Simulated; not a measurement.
# Er4Sb8Ni4, a composed functional: a self-consistent calculation at fixed positions

Program: an electronic-structure code (development build), plane waves with its own PAW datasets. The cell is a known structure type with other elements put in, at an estimated volume. It was generated, and needn't be a real material.

## Input

Lengths are in Å, energies in eV and positions fractional. Keys for the starting density, mixing and convergence are left out.

```yaml
crystal:
  lattice:
    - [0.0, 9.189916, 0.0]
    - [4.484853, 0.0, 0.0]
    - [2.242427, 4.594958, -8.57998]
  atoms:
    - { symbol: Er, position: [0.70395, 0.20395, 0.5921] }
    - { symbol: Er, position: [0.29605, 0.79605, 0.4079] }
    - { symbol: Er, position: [0.26022, 0.0, 0.0] }
    - { symbol: Er, position: [0.73978, 0.0, 0.0] }
    - { symbol: Sb, position: [0.35258, 0.19582, 0.60836] }
    - { symbol: Sb, position: [0.03906, 0.19582, 0.60836] }
    - { symbol: Sb, position: [0.64742, 0.80418, 0.39164] }
    - { symbol: Sb, position: [0.96094, 0.80418, 0.39164] }
    - { symbol: Sb, position: [0.92037, 0.42037, 0.15926] }
    - { symbol: Sb, position: [0.07963, 0.57963, 0.84074] }
    - { symbol: Sb, position: [0.57696, 0.57696, 0.84608] }
    - { symbol: Sb, position: [0.42304, 0.42304, 0.15392] }
    - { symbol: Ni, position: [0.60116, 0.35219, 0.29562] }
    - { symbol: Ni, position: [0.10322, 0.35219, 0.29562] }
    - { symbol: Ni, position: [0.39884, 0.64781, 0.70438] }
    - { symbol: Ni, position: [0.89678, 0.64781, 0.70438] }
kpoints:
  mp_grid: { grid: [3, 4, 2], shift: [0.0, 0.5, 0.5] }
magnetization:
  spin_polarized: false
scf:
  occupations: { method: fermi_dirac }
  lower_state_search: standard
hamiltonian:
  pseudopotentials: { kind: paw }
  xc: { exchange: r2scan, correlation: pbe }
basis:
  ecutwfc: 500
```

## Result

- Free energy: -123756.0152 eV per cell, -7734.7510 eV per atom (its zero depends on the PAW datasets)
- Energy extrapolated to zero smearing: -123755.2209 eV per cell
- Valence electrons: 280
- k-points at the start of the run: 12
- Spin: not polarised

Electrons near each atom are the smooth valence density's integral over a sphere (radii in Å: Er 1.40, Sb 1.40, Ni 1.38). The spheres may overlap, only waves up to 11 Å⁻¹ are summed, and the values aren't ionic charges.

| Atom | Electrons |
|---|---|
| Er 1 | 20.00 |
| Er 2 | 20.00 |
| Er 3 | 19.85 |
| Er 4 | 19.85 |
| Sb 5 | 13.28 |
| Sb 6 | 13.28 |
| Sb 7 | 13.28 |
| Sb 8 | 13.28 |
| Sb 9 | 13.19 |
| Sb 10 | 13.19 |
| Sb 11 | 13.33 |
| Sb 12 | 13.33 |
| Ni 13 | 17.75 |
| Ni 14 | 17.75 |
| Ni 15 | 17.75 |
| Ni 16 | 17.75 |

Long-wave Fourier components of the smooth valence density, as its integral over the cell times exp(-iG·r), in electrons:

| h k l | d, Å | Re | Im |
|---|---|---|---|
| 0 0 1 | 8.580 | -25.3 | 0.00 |
| 1 0 0 | 8.101 | -4.68 | 0.00 |
| 1 0 1 | 8.101 | -4.67 | 0.00 |
| 1 0 2 | 4.856 | 2.35 | 0.00 |
| 1 0 -1 | 4.856 | 2.35 | 0.00 |
| 2 0 1 | 4.595 | -34.7 | 0.00 |
| 0 1 0 | 4.339 | -17.4 | 0.00 |
| 0 1 1 | 4.339 | -17.4 | 0.00 |
| 0 0 2 | 4.290 | -11.7 | 0.00 |
| 2 0 0 | 4.051 | -7.38 | 0.00 |
| 2 0 2 | 4.051 | -7.39 | 0.00 |
| 1 1 1 | 4.030 | -11.7 | 0.00 |
| 1 -1 0 | 4.030 | -11.7 | 0.00 |
| 1 1 0 | 3.648 | 7.91 | 0.00 |

This state isn't known to be the ground state.
